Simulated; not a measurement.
# B4Ni4, PBE: a self-consistent calculation at fixed positions

Program: an electronic-structure code (development build), plane waves with its own PAW datasets. The cell is a known structure type with other elements put in, then strained and with its atoms displaced. It was generated, and needn't be a real material.

## Input

Lengths are in Å, energies in eV and positions fractional. Keys for the starting density, mixing and convergence are left out.

```yaml
crystal:
  lattice:
    - [5.27266, -0.007647, -0.004536]
    - [-0.004095, 2.826661, 0.003852]
    - [-0.003382, 0.005364, 3.945115]
  atoms:
    - { symbol: B, position: [0.022418, 0.264873, 0.599981] }
    - { symbol: B, position: [0.447478, 0.701948, 0.145263] }
    - { symbol: B, position: [0.540633, 0.269505, 0.882954] }
    - { symbol: B, position: [0.971465, 0.740564, 0.414032] }
    - { symbol: Ni, position: [0.211933, 0.236168, 0.08576] }
    - { symbol: Ni, position: [0.302139, 0.79685, 0.635979] }
    - { symbol: Ni, position: [0.672881, 0.287505, 0.37172] }
    - { symbol: Ni, position: [0.801988, 0.737288, 0.879347] }
kpoints:
  mp_grid: { grid: [4, 6, 5], shift: [0.5, 0.0, 0.0] }
magnetization:
  spin_polarized: false
scf:
  occupations: { method: fermi_dirac }
  lower_state_search: "off"
hamiltonian:
  pseudopotentials: { kind: paw }
  xc: pbe
basis:
  ecutwfc: 420
```

## Result

- Free energy: -23982.2719 eV per cell, -2997.7840 eV per atom (its zero depends on the PAW datasets)
- Energy extrapolated to zero smearing: -23982.2231 eV per cell
- Valence electrons: 84
- k-points at the start of the run: 60
- Spin: not polarised

Electrons near each atom are the smooth valence density's integral over a sphere (radii in Å: B 1.15, Ni 1.38). The spheres may overlap, only waves up to 11 Å⁻¹ are summed, and the values aren't ionic charges.

| Atom | Electrons |
|---|---|
| B 1 | 3.77 |
| B 2 | 3.79 |
| B 3 | 3.71 |
| B 4 | 3.74 |
| Ni 5 | 18.94 |
| Ni 6 | 18.88 |
| Ni 7 | 18.86 |
| Ni 8 | 18.72 |

Long-wave Fourier components of the smooth valence density, as the integral over the cell of the density times exp(-iG·r), in electrons:

| h k l | d, Å | Re | Im |
|---|---|---|---|
| 1 0 0 | 5.273 | -3.59 | -1.49 |
| 0 0 1 | 3.945 | 2.91 | 3.07 |
| 1 0 -1 | 3.161 | 6.53 | -4.97 |
| 1 0 1 | 3.156 | 11.5 | 0.98 |
| 0 1 0 | 2.827 | 0.02 | -0.26 |
| 2 0 0 | 2.636 | -34.7 | -0.61 |
| 1 -1 0 | 2.494 | 1.95 | -10.7 |
| 1 1 0 | 2.488 | -1.16 | -4.97 |
| 0 1 1 | 2.301 | -28.7 | 2.29 |
| 0 1 -1 | 2.295 | 28.1 | -4.71 |
| 2 0 -1 | 2.194 | 13.1 | 5.57 |
| 2 0 1 | 2.190 | -23.6 | -0.69 |
| 1 -1 -1 | 2.111 | 30.7 | 4.00 |
| 1 1 1 | 2.106 | -26.0 | -1.75 |

This state isn't known to be the ground state. Spin polarisation was switched off, and a magnetic state may lie much lower.
